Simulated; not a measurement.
# Cl12Zr2Fe2, r2SCAN: a self-consistent calculation at fixed positions

Program: an electronic-structure code (development build), plane waves with its own PAW datasets. The cell is a known structure type with other elements put in, then strained and with its atoms displaced. It was generated, and needn't be a real material.

## Input

Lengths are in Å, energies in eV and positions fractional. Keys for the starting density, mixing and convergence are left out.

```yaml
crystal:
  lattice:
    - [3.029335, 5.08346, -0.126116]
    - [-3.175698, 5.167962, 0.019916]
    - [-0.274164, -0.115114, 11.693892]
  atoms:
    - { symbol: Cl, position: [0.335827, 0.005219, 0.634808] }
    - { symbol: Cl, position: [0.700152, 0.318995, 0.652821] }
    - { symbol: Cl, position: [0.973124, 0.616632, 0.636989] }
    - { symbol: Cl, position: [0.686914, 0.980996, 0.857609] }
    - { symbol: Cl, position: [0.94878, 0.394652, 0.882093] }
    - { symbol: Cl, position: [0.334468, 0.661105, 0.869954] }
    - { symbol: Cl, position: [0.6719, 0.993671, 0.355681] }
    - { symbol: Cl, position: [0.322759, 0.665348, 0.334422] }
    - { symbol: Cl, position: [0.078918, 0.315933, 0.377389] }
    - { symbol: Cl, position: [0.348762, 0.98533, 0.117789] }
    - { symbol: Cl, position: [0.015454, 0.663224, 0.140438] }
    - { symbol: Cl, position: [0.675702, 0.312783, 0.135286] }
    - { symbol: Zr, position: [0.673682, 0.665116, 0.77186] }
    - { symbol: Zr, position: [0.354613, 0.330683, 0.256623] }
    - { symbol: Fe, position: [0.005046, 0.005301, 0.772156] }
    - { symbol: Fe, position: [0.011602, 0.978758, 0.224893] }
kpoints:
  mp_grid: { grid: [4, 4, 2], shift: [0.0, 0.0, 0.5] }
magnetization:
  spin_polarized: false
scf:
  occupations: { method: fermi_dirac }
  lower_state_search: "off"
hamiltonian:
  pseudopotentials: { kind: paw }
  xc: r2scan
basis:
  ecutwfc: 500
```

## Result

- Free energy: -30383.4906 eV per cell, -1898.9682 eV per atom (its zero depends on the PAW datasets)
- Energy extrapolated to zero smearing: -30383.4837 eV per cell
- Valence electrons: 140
- k-points at the start of the run: 16
- Spin: not polarised

Electrons near each atom are the smooth valence density's integral over a sphere (radii in Å: Cl 1.28, Zr 1.40, Fe 1.40). The spheres may overlap, only waves up to 11 Å⁻¹ are summed, and the values aren't ionic charges.

| Atom | Electrons |
|---|---|
| Cl 1 | 6.23 |
| Cl 2 | 6.32 |
| Cl 3 | 6.28 |
| Cl 4 | 6.46 |
| Cl 5 | 6.49 |
| Cl 6 | 6.34 |
| Cl 7 | 6.32 |
| Cl 8 | 6.48 |
| Cl 9 | 6.34 |
| Cl 10 | 6.24 |
| Cl 11 | 6.39 |
| Cl 12 | 6.35 |
| Zr 13 | 10.67 |
| Zr 14 | 10.53 |
| Fe 15 | 15.41 |
| Fe 16 | 15.69 |

Long-wave Fourier components of the smooth valence density, as its integral over the cell times exp(-iG·r), in electrons:

| h k l | d, Å | Re | Im |
|---|---|---|---|
| 0 0 1 | 11.682 | 7.97 | -0.24 |
| 0 0 2 | 5.841 | -56.0 | 2.04 |
| 0 1 0 | 5.372 | 17.3 | 1.85 |
| 1 0 0 | 5.237 | 19.1 | 0.10 |
| 1 1 0 | 5.123 | 15.7 | 0.93 |
| 0 1 1 | 4.937 | -9.38 | 2.40 |
| 1 0 -1 | 4.872 | 22.5 | 0.44 |
| 0 1 -1 | 4.826 | 14.5 | 6.31 |
| 1 1 -1 | 4.729 | -12.9 | 1.50 |
| 1 0 1 | 4.691 | -17.1 | 4.99 |
| 1 1 1 | 4.656 | 27.3 | -3.24 |
| 0 1 2 | 4.014 | -19.1 | -5.65 |
| 1 0 -2 | 4.002 | -14.3 | 1.11 |
| 0 1 -2 | 3.896 | -13.8 | -0.06 |

This state isn't known to be the ground state.
